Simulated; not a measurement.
# Ag3C2, a composed functional: a self-consistent calculation at fixed positions

Program: an electronic-structure code (development build), plane waves with its own PAW datasets. The system is an isolated atom, molecule or cluster in a periodic box.

## Input

Lengths are in Å, energies in eV and positions fractional. Keys for the starting density, mixing and convergence are left out.

```yaml
crystal:
  lattice:
    - [10.395476, 0.0, 0.0]
    - [0.0, 14.181725, 0.0]
    - [0.0, 0.0, 14.253525]
  atoms:
    - { symbol: Ag, position: [0.4623212, 0.665448508, 0.426348044] }
    - { symbol: Ag, position: [0.501161473, 0.502216081, 0.504153463] }
    - { symbol: C, position: [0.456402094, 0.470933947, 0.667133753] }
    - { symbol: C, position: [0.543597906, 0.52577827, 0.332866247] }
    - { symbol: Ag, position: [0.537686079, 0.334551492, 0.587471833] }
kpoints:
  mp_grid: { grid: [1, 1, 1], shift: [0, 0, 0] }
magnetization:
  spin_polarized: true
scf:
  occupations: { method: fermi_dirac }
hamiltonian:
  pseudopotentials: { kind: paw }
  xc:
    exchange: pbe
    correlation: pbe
    exx: { coeff: 0.217, omega: 0.141 }
basis:
  ecutwfc: 420
```

## Result

- Free energy: -23265.1681 eV per cell, -4653.0336 eV per atom (its zero depends on the PAW datasets)
- Valence electrons: 65
- k-points at the start of the run: 1
- Spin: collinear
- Total spin moment of the cell: about 1.0 μB

Electrons near each atom are the smooth valence density's integral over a sphere (radii in Å: Ag 1.40, C 1.06). The spheres may overlap, only waves up to 11 Å⁻¹ are summed, and the values aren't ionic charges. The spin moments are the program's own, from other spheres that don't overlap.

| Atom | Electrons | Spin moment, μB |
|---|---|---|
| Ag 1 | 17.86 | 0.04 |
| Ag 2 | 17.99 | 0.02 |
| C 3 | 3.04 | -0.92 |
| C 4 | 3.04 | 1.61 |
| Ag 5 | 17.90 | -0.01 |

Long-wave Fourier components of the smooth valence density, as its integral over the cell times exp(-iG·r), in electrons:

| h k l | d, Å | Re | Im |
|---|---|---|---|
| 0 0 1 | 14.254 | -54.8 | 1.92 |
| 0 1 0 | 14.182 | -45.5 | 0.15 |
| 1 0 0 | 10.396 | -61.1 | 0.13 |
| 0 1 1 | 10.053 | 54.4 | -2.01 |
| 0 1 -1 | 10.053 | 22.0 | 0.36 |
| 1 0 1 | 8.399 | 49.5 | -1.76 |
| 1 0 -1 | 8.399 | 53.9 | 1.83 |
| 1 1 0 | 8.384 | 49.5 | -0.29 |
| 1 -1 0 | 8.384 | 36.0 | 0.03 |
| 1 1 1 | 7.227 | -56.9 | 2.22 |
| 1 1 -1 | 7.227 | -27.1 | -0.53 |
| 1 -1 1 | 7.227 | -14.8 | 0.11 |
| 1 -1 -1 | 7.227 | -45.6 | -1.59 |
| 0 0 2 | 7.127 | 32.0 | -2.54 |

This state isn't known to be the ground state.
